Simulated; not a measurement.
# Co2Cl4, r2SCAN: a self-consistent calculation at fixed positions

Program: an electronic-structure code (development build), plane waves with its own PAW datasets. The cell is a known structure type with other elements put in, at an estimated volume. It was generated, and needn't be a real material.

## Input

Lengths are in Å, energies in eV and positions fractional. Keys for the starting density, mixing and convergence are left out.

```yaml
crystal:
  lattice:
    - [5.957013, 0.0, 0.0]
    - [0.0, 5.957013, 0.0]
    - [0.0, 0.0, 4.036939]
  atoms:
    - { symbol: Co, position: [0.0, 0.0, 0.0] }
    - { symbol: Co, position: [0.5, 0.5, 0.5] }
    - { symbol: Cl, position: [0.30341, 0.30341, 0.0] }
    - { symbol: Cl, position: [0.19659, 0.80341, 0.5] }
    - { symbol: Cl, position: [0.69659, 0.69659, 0.0] }
    - { symbol: Cl, position: [0.80341, 0.19659, 0.5] }
kpoints:
  mp_grid: { grid: [3, 3, 5], shift: [0.5, 0.5, 0.0] }
magnetization:
  spin_polarized: false
scf:
  occupations: { method: fermi_dirac, width: 0.0608 }
  lower_state_search: "off"
hamiltonian:
  pseudopotentials: { kind: paw }
  xc: r2scan
basis:
  ecutwfc: 500
```

## Result

- Free energy: -14598.6110 eV per cell, -2433.1018 eV per atom (its zero depends on the PAW datasets)
- Energy extrapolated to zero smearing: -14598.5644 eV per cell
- Valence electrons: 62
- k-points at the start of the run: 9
- Spin: not polarised

Electrons near each atom are the smooth valence density's integral over a sphere (radii in Å: Co 1.39, Cl 1.28). The spheres may overlap, only waves up to 11 Å⁻¹ are summed, and the values aren't ionic charges.

| Atom | Electrons |
|---|---|
| Co 1 | 15.87 |
| Co 2 | 15.87 |
| Cl 3 | 6.14 |
| Cl 4 | 6.14 |
| Cl 5 | 6.14 |
| Cl 6 | 6.14 |

Long-wave Fourier components of the smooth valence density, as its integral over the cell times exp(-iG·r), in electrons:

| h k l | d, Å | Re | Im |
|---|---|---|---|
| 1 1 0 | 4.212 | 30.3 | 0.00 |
| 1 -1 0 | 4.212 | 30.3 | 0.00 |
| 0 1 1 | 3.342 | 20.9 | 0.00 |
| 0 1 -1 | 3.342 | 20.9 | 0.00 |
| 1 0 1 | 3.342 | 20.9 | 0.00 |
| 1 0 -1 | 3.342 | 20.9 | 0.00 |
| 0 2 0 | 2.978 | 14.2 | 0.00 |
| 2 0 0 | 2.978 | 14.2 | 0.00 |
| 1 1 1 | 2.915 | -11.9 | 0.00 |
| 1 1 -1 | 2.915 | -11.9 | 0.00 |
| 1 -1 1 | 2.915 | 11.9 | 0.00 |
| 1 -1 -1 | 2.915 | 11.9 | 0.00 |
| 1 2 0 | 2.664 | 6.73 | 0.00 |
| 1 -2 0 | 2.664 | -6.73 | 0.00 |

This state isn't known to be the ground state.
